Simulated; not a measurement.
# La2O2, PBEsol: a self-consistent calculation at fixed positions

Program: an electronic-structure code (development build), plane waves with its own PAW datasets. The cell is a crystal's, with a point defect. It was generated, and needn't be a real material.

## Input

Lengths are in Å, energies in eV and positions fractional. Keys for the starting density, mixing and convergence are left out.

```yaml
crystal:
  lattice:
    - [3.946089, -0.073722, 0.018635]
    - [-2.03689, 3.438882, 0.008103]
    - [0.02902, 0.031325, 6.095452]
  atoms:
    - { symbol: La, position: [0.336851, 0.699002, 0.238443] }
    - { symbol: La, position: [0.650148, 0.319988, 0.75925] }
    - { symbol: O, position: [0.775438, 0.989328, 0.983663] }
    - { symbol: O, position: [0.983929, 0.761586, 0.017606] }
kpoints:
  mp_grid: { grid: [5, 5, 3], shift: [0.0, 0.5, 0.5] }
magnetization:
  spin_polarized: false
scf:
  occupations: { method: methfessel_paxton, width: 0.102 }
  lower_state_search: "off"
hamiltonian:
  pseudopotentials: { kind: paw }
  xc: pbesol
basis:
  ecutwfc: 420
```

## Result

- Free energy: -13443.3099 eV per cell, -3360.8275 eV per atom (its zero depends on the PAW datasets)
- Energy extrapolated to zero smearing: -13443.3100 eV per cell
- Valence electrons: 34
- k-points at the start of the run: 38
- Spin: not polarised

Electrons near each atom are the smooth valence density's integral over a sphere (radii in Å: La 1.40, O 0.95). The spheres may overlap, only waves up to 11 Å⁻¹ are summed, and the values aren't ionic charges.

| Atom | Electrons |
|---|---|
| La 1 | 8.59 |
| La 2 | 8.46 |
| O 3 | 5.81 |
| O 4 | 5.83 |

Long-wave Fourier components of the smooth valence density, as its integral over the cell times exp(-iG·r), in electrons:

| h k l | d, Å | Re | Im |
|---|---|---|---|
| 0 0 1 | 6.095 | 12.1 | -0.05 |
| 1 -1 0 | 3.469 | -3.94 | -0.60 |
| 0 1 0 | 3.400 | 1.49 | 5.20 |
| 1 0 0 | 3.357 | 0.13 | 4.83 |
| 0 0 2 | 3.047 | 0.60 | -0.20 |
| 1 -1 1 | 3.019 | 6.87 | 0.64 |
| 1 -1 -1 | 3.010 | -4.57 | -0.74 |
| 0 1 1 | 2.983 | 12.3 | 4.68 |
| 1 0 1 | 2.958 | -2.37 | 4.04 |
| 0 1 -1 | 2.956 | -3.40 | 4.74 |
| 1 0 -1 | 2.924 | 11.5 | 5.28 |
| 1 -1 2 | 2.293 | 2.73 | 0.35 |
| 1 -1 -2 | 2.286 | 4.79 | 0.13 |
| 0 1 2 | 2.281 | 6.62 | 4.18 |

This state isn't known to be the ground state.
